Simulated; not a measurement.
# Pt12In4, a composed functional: a self-consistent calculation at fixed positions

Program: an electronic-structure code (development build), plane waves with its own PAW datasets. The cell is a known structure type with other elements put in, at an estimated volume. It was generated, and needn't be a real material.

## Input

Lengths are in Å, energies in eV and positions fractional. Keys for the starting density, mixing and convergence are left out.

```yaml
crystal:
  lattice:
    - [0.0, 5.551118, 0.0]
    - [8.274495, -2.775559, 0.0]
    - [0.0, 0.0, -5.560063]
  atoms:
    - { symbol: Pt, position: [0.119, 0.238, 0.0] }
    - { symbol: Pt, position: [0.381, 0.762, 0.5] }
    - { symbol: Pt, position: [0.881, 0.762, 0.0] }
    - { symbol: Pt, position: [0.619, 0.238, 0.5] }
    - { symbol: In, position: [0.367, 0.734, 0.0] }
    - { symbol: In, position: [0.133, 0.266, 0.5] }
    - { symbol: In, position: [0.633, 0.266, 0.0] }
    - { symbol: In, position: [0.867, 0.734, 0.5] }
    - { symbol: Pt, position: [0.5, 0.5, 0.75] }
    - { symbol: Pt, position: [0.0, 0.5, 0.25] }
    - { symbol: Pt, position: [0.5, 0.5, 0.25] }
    - { symbol: Pt, position: [0.0, 0.5, 0.75] }
    - { symbol: Pt, position: [0.19, 0.0, 0.69] }
    - { symbol: Pt, position: [0.31, 0.0, 0.19] }
    - { symbol: Pt, position: [0.81, 0.0, 0.31] }
    - { symbol: Pt, position: [0.69, 0.0, 0.81] }
kpoints:
  mp_grid: { grid: [4, 2, 3], shift: [0.5, 0.0, 0.0] }
magnetization:
  spin_polarized: false
scf:
  occupations: { method: fermi_dirac, width: 0.0631 }
  lower_state_search: "off"
hamiltonian:
  pseudopotentials: { kind: paw }
  xc: { exchange: r2scan, correlation: pbe }
basis:
  ecutwfc: 500
```

## Result

- Free energy: -172871.0196 eV per cell, -10804.4387 eV per atom (its zero depends on the PAW datasets)
- Energy extrapolated to zero smearing: -172870.9456 eV per cell
- Valence electrons: 268
- k-points at the start of the run: 8
- Spin: not polarised

Electrons near each atom are the smooth valence density's integral over a sphere (radii in Å: Pt 1.40, In 1.40). The spheres may overlap, only waves up to 11 Å⁻¹ are summed, and the values aren't ionic charges.

| Atom | Electrons |
|---|---|
| Pt 1 | 17.09 |
| Pt 2 | 17.09 |
| Pt 3 | 17.09 |
| Pt 4 | 17.09 |
| In 5 | 11.76 |
| In 6 | 11.76 |
| In 7 | 11.76 |
| In 8 | 11.76 |
| Pt 9 | 17.13 |
| Pt 10 | 17.13 |
| Pt 11 | 17.13 |
| Pt 12 | 17.13 |
| Pt 13 | 17.08 |
| Pt 14 | 17.08 |
| Pt 15 | 17.08 |
| Pt 16 | 17.08 |

Long-wave Fourier components of the smooth valence density, as its integral over the cell times exp(-iG·r), in electrons:

| h k l | d, Å | Re | Im |
|---|---|---|---|
| 0 1 0 | 8.274 | 0.29 | 0.00 |
| 0 2 0 | 4.137 | 18.3 | 0.00 |
| 1 0 1 | 3.822 | 7.05 | 0.00 |
| 1 0 -1 | 3.822 | 7.05 | 0.00 |
| 1 -1 1 | 3.822 | 7.05 | 0.00 |
| 1 -1 -1 | 3.822 | 7.05 | 0.00 |
| 1 1 1 | 3.200 | -9.36 | 0.00 |
| 1 1 -1 | 3.200 | -9.36 | 0.00 |
| 1 -2 1 | 3.200 | -9.36 | 0.00 |
| 1 -2 -1 | 3.200 | -9.36 | 0.00 |
| 0 0 2 | 2.780 | -1.17 | 0.00 |
| 2 -1 0 | 2.776 | -1.16 | 0.00 |
| 0 3 0 | 2.758 | -0.79 | 0.00 |
| 0 1 2 | 2.635 | 10.6 | 0.00 |

This state isn't known to be the ground state.
